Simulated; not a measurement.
# IBi2O4La, a composed functional: a self-consistent calculation at fixed positions

Program: an electronic-structure code (development build), plane waves with its own PAW datasets. The cell is a crystal's, with a point defect. It was generated, and needn't be a real material. It carries a charge of +1 e.

## Input

Lengths are in Å, energies in eV and positions fractional. Keys for the starting density, mixing and convergence are left out.

```yaml
crystal:
  lattice:
    - [4.025186, 0.060853, 0.006324]
    - [0.060853, 3.994643, 0.037535]
    - [0.015262, 0.090587, 9.58376]
  atoms:
    - { symbol: I, position: [0.985448, 0.006423, 0.006069] }
    - { symbol: Bi, position: [0.520059, 0.488277, 0.719325] }
    - { symbol: Bi, position: [0.492959, 0.502956, 0.270485] }
    - { symbol: O, position: [0.50041, 0.007369, 0.83953] }
    - { symbol: O, position: [0.988427, 0.488715, 0.863755] }
    - { symbol: O, position: [0.479673, 0.01016, 0.162077] }
    - { symbol: O, position: [0.033135, 0.48832, 0.144072] }
    - { symbol: La, position: [0.992697, 0.029336, 0.513526] }
kpoints:
  mp_grid: { grid: [5, 5, 2], shift: [0.5, 0.5, 0.0] }
magnetization:
  spin_polarized: false
scf:
  occupations: { method: cold, width: 0.0401 }
  lower_state_search: "off"
hamiltonian:
  pseudopotentials: { kind: paw }
  xc:
    exchange: { pbe: { weight: 1.0, kappa: 1.012, mu: 0.1459 } }
    correlation: pbesol
total_charge: 1
basis:
  ecutwfc: 420
```

## Result

- Free energy: -40470.0032 eV per cell, -5058.7504 eV per atom (its zero depends on the PAW datasets)
- Energy extrapolated to zero smearing: -40470.0023 eV per cell
- Valence electrons: 81
- k-points at the start of the run: 26
- Spin: not polarised

Electrons near each atom are the smooth valence density's integral over a sphere (radii in Å: I 1.40, Bi 1.40, O 0.95, La 1.40). The spheres may overlap, only waves up to 11 Å⁻¹ are summed, and the values aren't ionic charges.

| Atom | Electrons |
|---|---|
| I 1 | 14.62 |
| Bi 2 | 12.70 |
| Bi 3 | 12.72 |
| O 4 | 5.47 |
| O 5 | 5.45 |
| O 6 | 5.51 |
| O 7 | 5.51 |
| La 8 | 8.14 |

Long-wave Fourier components of the smooth valence density, as the integral over the cell of the density times exp(-iG·r), in electrons:

| h k l | d, Å | Re | Im |
|---|---|---|---|
| 0 0 1 | 9.582 | 15.4 | -0.10 |
| 0 0 2 | 4.791 | -7.74 | -3.44 |
| 1 0 0 | 4.024 | -2.18 | 0.88 |
| 0 1 0 | 3.993 | -2.22 | -3.40 |
| 1 0 1 | 3.714 | 7.09 | -0.01 |
| 0 1 1 | 3.710 | 9.31 | 0.16 |
| 1 0 -1 | 3.706 | 13.4 | -0.20 |
| 0 1 -1 | 3.661 | 7.63 | -0.33 |
| 0 0 3 | 3.194 | -3.33 | 1.51 |
| 0 1 2 | 3.096 | 26.7 | -0.97 |
| 1 0 2 | 3.086 | 30.5 | 0.48 |
| 1 0 -2 | 3.077 | 32.6 | 1.36 |
| 0 1 -2 | 3.039 | 27.2 | 0.13 |
| 1 1 0 | 2.878 | 10.9 | -0.30 |

This state isn't known to be the ground state.
